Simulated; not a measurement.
# CdSnSr2S4, BLYP: a self-consistent calculation at fixed positions

Program: an electronic-structure code (development build), plane waves with its own PAW datasets. The cell is a known structure type with other elements put in, then strained and with its atoms displaced. It was generated, and needn't be a real material.

## Input

Lengths are in Å, energies in eV and positions fractional. Keys for the starting density, mixing and convergence are left out.

```yaml
crystal:
  lattice:
    - [4.812557, 4.890482, -0.015593]
    - [4.83011, -4.907776, -0.009957]
    - [4.84158, -0.005863, -4.877087]
  atoms:
    - { symbol: Cd, position: [0.014456, 0.997412, 0.477262] }
    - { symbol: Sn, position: [0.264061, 0.75939, 0.984156] }
    - { symbol: Sr, position: [0.767652, 0.21199, 0.015004] }
    - { symbol: Sr, position: [0.542094, 0.466591, 0.501505] }
    - { symbol: S, position: [0.597105, 0.846142, 0.981357] }
    - { symbol: S, position: [0.163462, 0.392038, 0.008432] }
    - { symbol: S, position: [0.328735, 0.071142, 0.566897] }
    - { symbol: S, position: [0.920993, 0.659769, 0.441456] }
kpoints:
  mp_grid: { grid: [3, 3, 4], shift: [0.5, 0.0, 0.0] }
magnetization:
  spin_polarized: false
scf:
  occupations: { method: fermi_dirac, width: 0.119 }
  lower_state_search: "off"
hamiltonian:
  pseudopotentials: { kind: paw }
  xc: blyp
basis:
  ecutwfc: 420
```

## Result

- Free energy: -25057.9101 eV per cell, -3132.2388 eV per atom (its zero depends on the PAW datasets)
- Energy extrapolated to zero smearing: -25057.8565 eV per cell
- Valence electrons: 78
- k-points at the start of the run: 19
- Spin: not polarised

Electrons near each atom are the smooth valence density's integral over a sphere (radii in Å: Cd 1.40, Sn 1.40, Sr 1.40, S 1.32). The spheres may overlap, only waves up to 11 Å⁻¹ are summed, and the values aren't ionic charges.

| Atom | Electrons |
|---|---|
| Cd 1 | 18.67 |
| Sn 2 | 12.50 |
| Sr 3 | 8.00 |
| Sr 4 | 8.11 |
| S 5 | 5.43 |
| S 6 | 5.39 |
| S 7 | 5.45 |
| S 8 | 5.43 |

Long-wave Fourier components of the smooth valence density, as its integral over the cell times exp(-iG·r), in electrons:

| h k l | d, Å | Re | Im |
|---|---|---|---|
| 0 1 1 | 5.631 | -10.2 | 5.12 |
| 1 0 1 | 5.622 | -9.88 | -9.91 |
| 0 1 0 | 5.609 | 13.3 | 5.94 |
| 1 0 0 | 5.592 | 10.5 | -7.05 |
| 1 -1 0 | 4.899 | 5.65 | -2.34 |
| 0 0 1 | 4.864 | -5.16 | -1.39 |
| 1 1 1 | 4.821 | -5.14 | -0.97 |
| 1 -1 1 | 3.454 | -32.5 | 16.6 |
| 1 -1 -1 | 3.450 | -32.3 | 21.4 |
| 0 2 1 | 3.442 | -34.6 | 6.29 |
| 1 1 2 | 3.436 | 21.7 | 2.35 |
| 2 0 1 | 3.430 | -33.6 | -6.82 |
| 1 1 0 | 3.413 | 22.2 | -2.33 |
| 1 -2 -1 | 2.952 | -10.8 | 3.48 |

This state isn't known to be the ground state.
